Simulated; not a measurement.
# Ge8O16, LDA +U: a self-consistent calculation at fixed positions

Program: an electronic-structure code (development build), plane waves with its own PAW datasets. The cell is a crystal's, with a point defect. It was generated, and needn't be a real material.

## Input

Lengths are in Å, energies in eV and positions fractional. Keys for the starting density, mixing and convergence are left out.

```yaml
crystal:
  lattice:
    - [4.44576689, 4.44576689, 0.0]
    - [-4.44576689, 4.44576689, 0.0]
    - [0.0, 0.0, 5.8684123]
  atoms:
    - { symbol: Ge, position: [0.0, 0.006194122, 0.007900666] }
    - { symbol: Ge, position: [0.0, 0.006194122, 0.492099334] }
    - { symbol: Ge, position: [0.5, 0.5, 0.0] }
    - { symbol: Ge, position: [0.5, 0.5, 0.5] }
    - { symbol: Ge, position: [0.5, 0.0, 0.25] }
    - { symbol: Ge, position: [0.5, 0.0, 0.75] }
    - { symbol: Ge, position: [0.0, 0.5, 0.25] }
    - { symbol: Ge, position: [0.0, 0.490369429, 0.75] }
    - { symbol: O, position: [0.304, 0.0, 0.0] }
    - { symbol: O, position: [0.304, 0.0, 0.5] }
    - { symbol: O, position: [0.804, 0.5, 0.0] }
    - { symbol: O, position: [0.804, 0.5, 0.5] }
    - { symbol: O, position: [0.696, 0.0, 0.0] }
    - { symbol: O, position: [0.696, 0.0, 0.5] }
    - { symbol: O, position: [0.196, 0.5, 0.0] }
    - { symbol: O, position: [0.196, 0.5, 0.5] }
    - { symbol: O, position: [0.5, 0.696, 0.25] }
    - { symbol: O, position: [0.5, 0.696, 0.75] }
    - { symbol: O, position: [0.0, 0.196, 0.25] }
    - { symbol: O, position: [0.0, 0.196, 0.75] }
    - { symbol: O, position: [0.5, 0.304, 0.25] }
    - { symbol: O, position: [0.5, 0.304, 0.75] }
    - { symbol: O, position: [0.0, 0.804, 0.25] }
    - { symbol: O, position: [0.0, 0.804, 0.75], spin: 1.0 }
kpoints:
  mp_grid: { grid: [3, 3, 3], shift: [0.5, 0.5, 0.5] }
magnetization:
  spin_polarized: true
scf:
  occupations: { method: fermi_dirac, width: 0.0169 }
hamiltonian:
  pseudopotentials: { kind: paw }
  xc: lda
  hubbard:
    projectors: all-electron-ortho-atomic
    sites: [{ species: O, l: p, u_eff: 5.89 }]
basis:
  ecutwfc: 420
total_charge: 1
```

## Result

- Free energy: -42581.9670 eV per cell, -1774.2486 eV per atom (its zero depends on the PAW datasets)
- Energy extrapolated to zero smearing: -42581.9670 eV per cell
- Valence electrons: 207
- k-points at the start of the run: 8
- Spin: collinear

Electrons near each atom are the smooth valence density's integral over a sphere (radii in Å: Ge 1.40, O 0.95). The spheres may overlap, only waves up to 11 Å⁻¹ are summed, and the values aren't ionic charges. The spin moments are the program's own, from other spheres that don't overlap.

| Atom | Electrons | Spin moment, μB |
|---|---|---|
| Ge 1 | 14.10 | 0.00 |
| Ge 2 | 14.10 | 0.00 |
| Ge 3 | 14.06 | 0.00 |
| Ge 4 | 14.06 | 0.00 |
| Ge 5 | 14.05 | 0.00 |
| Ge 6 | 14.07 | 0.00 |
| Ge 7 | 14.06 | 0.00 |
| Ge 8 | 14.10 | 0.00 |
| O 9 | 5.80 | 0.02 |
| O 10 | 5.80 | 0.02 |
| O 11 | 5.80 | 0.01 |
| O 12 | 5.80 | 0.01 |
| O 13 | 5.80 | 0.02 |
| O 14 | 5.80 | 0.02 |
| O 15 | 5.80 | 0.01 |
| O 16 | 5.80 | 0.01 |
| O 17 | 5.80 | 0.00 |
| O 18 | 5.81 | 0.00 |
| O 19 | 5.85 | 0.00 |
| O 20 | 5.82 | 0.00 |
| O 21 | 5.81 | 0.01 |
| O 22 | 5.81 | 0.00 |
| O 23 | 5.81 | -0.01 |
| O 24 | 5.52 | 0.78 |

Long-wave Fourier components of the smooth valence density, as its integral over the cell times exp(-iG·r), in electrons:

| h k l | d, Å | Re | Im |
|---|---|---|---|
| 0 1 0 | 6.287 | -0.11 | -1.89 |
| 1 0 0 | 6.287 | -0.26 | 0.00 |
| 0 0 1 | 5.868 | 0.00 | -1.44 |
| 1 1 0 | 4.446 | -0.07 | -1.77 |
| 1 -1 0 | 4.446 | -0.07 | 1.77 |
| 0 1 1 | 4.290 | 0.93 | -1.18 |
| 0 1 -1 | 4.290 | -0.93 | 1.18 |
| 1 0 1 | 4.290 | 0.00 | -1.36 |
| 1 0 -1 | 4.290 | 0.00 | 1.36 |
| 1 1 1 | 3.544 | 0.82 | -1.10 |
| 1 1 -1 | 3.544 | -0.82 | 1.10 |
| 1 -1 1 | 3.544 | -0.82 | -1.10 |
| 1 -1 -1 | 3.544 | 0.82 | 1.10 |
| 0 2 0 | 3.144 | 85.0 | -0.55 |

This state isn't known to be the ground state.
